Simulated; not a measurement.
# Ba2Br2F2, a composed functional: a self-consistent calculation at fixed positions

Program: an electronic-structure code (development build), plane waves with its own PAW datasets. The cell is strained, with displaced atoms. It was generated, and needn't be a real material.

## Input

Lengths are in Å, energies in eV and positions fractional. Keys for the starting density, mixing and convergence are left out.

```yaml
crystal:
  lattice:
    - [4.549918, 0.012434, 0.000172]
    - [0.012434, 4.58269, -0.006973]
    - [0.000284, -0.01151, 7.512045]
  atoms:
    - { symbol: Ba, position: [0.222566, 0.24642, 0.185715] }
    - { symbol: Ba, position: [0.639732, 0.677155, 0.82529] }
    - { symbol: Br, position: [0.194902, 0.260965, 0.666154] }
    - { symbol: Br, position: [0.827286, 0.768373, 0.403393] }
    - { symbol: F, position: [0.727381, 0.162475, 0.97034] }
    - { symbol: F, position: [0.238313, 0.776536, 0.069586] }
kpoints:
  mp_grid: { grid: [4, 4, 3], shift: [0.5, 0.5, 0.0] }
magnetization:
  spin_polarized: false
scf:
  occupations: { method: fermi_dirac }
  lower_state_search: "off"
hamiltonian:
  pseudopotentials: { kind: paw }
  xc:
    exchange: { pbe: { weight: 1.0, kappa: 0.785, mu: 0.17 } }
    correlation: { pbe: { weight: 1.0, beta: 0.0587 } }
basis:
  ecutwfc: 420
```

## Result

- Free energy: -18944.1989 eV per cell, -3157.3665 eV per atom (its zero depends on the PAW datasets)
- Energy extrapolated to zero smearing: -18944.1989 eV per cell
- Valence electrons: 48
- k-points at the start of the run: 24
- Spin: not polarised

Electrons near each atom are the smooth valence density's integral over a sphere (radii in Å: Ba 1.40, Br 1.40, F 0.96). The spheres may overlap, only waves up to 11 Å⁻¹ are summed, and the values aren't ionic charges.

| Atom | Electrons |
|---|---|
| Ba 1 | 7.37 |
| Ba 2 | 7.37 |
| Br 3 | 6.12 |
| Br 4 | 6.10 |
| F 5 | 6.69 |
| F 6 | 6.72 |

Long-wave Fourier components of the smooth valence density, as its integral over the cell times exp(-iG·r), in electrons:

| h k l | d, Å | Re | Im |
|---|---|---|---|
| 0 0 1 | 7.512 | 11.5 | -0.03 |
| 0 1 0 | 4.583 | 2.18 | 0.24 |
| 1 0 0 | 4.550 | 0.71 | -1.59 |
| 0 1 -1 | 3.917 | 1.91 | 1.56 |
| 0 1 1 | 3.907 | 3.94 | -3.44 |
| 1 0 1 | 3.892 | -10.1 | -4.79 |
| 1 0 -1 | 3.892 | 2.25 | 3.09 |
| 0 0 2 | 3.756 | 2.80 | -1.71 |
| 1 1 0 | 3.238 | -1.22 | -0.20 |
| 1 -1 0 | 3.220 | 2.86 | 2.58 |
| 1 1 -1 | 2.975 | 7.61 | 1.12 |
| 1 1 1 | 2.971 | 13.4 | -0.34 |
| 1 -1 1 | 2.962 | -13.1 | 3.73 |
| 1 -1 -1 | 2.957 | -7.70 | -0.13 |

This state isn't known to be the ground state.
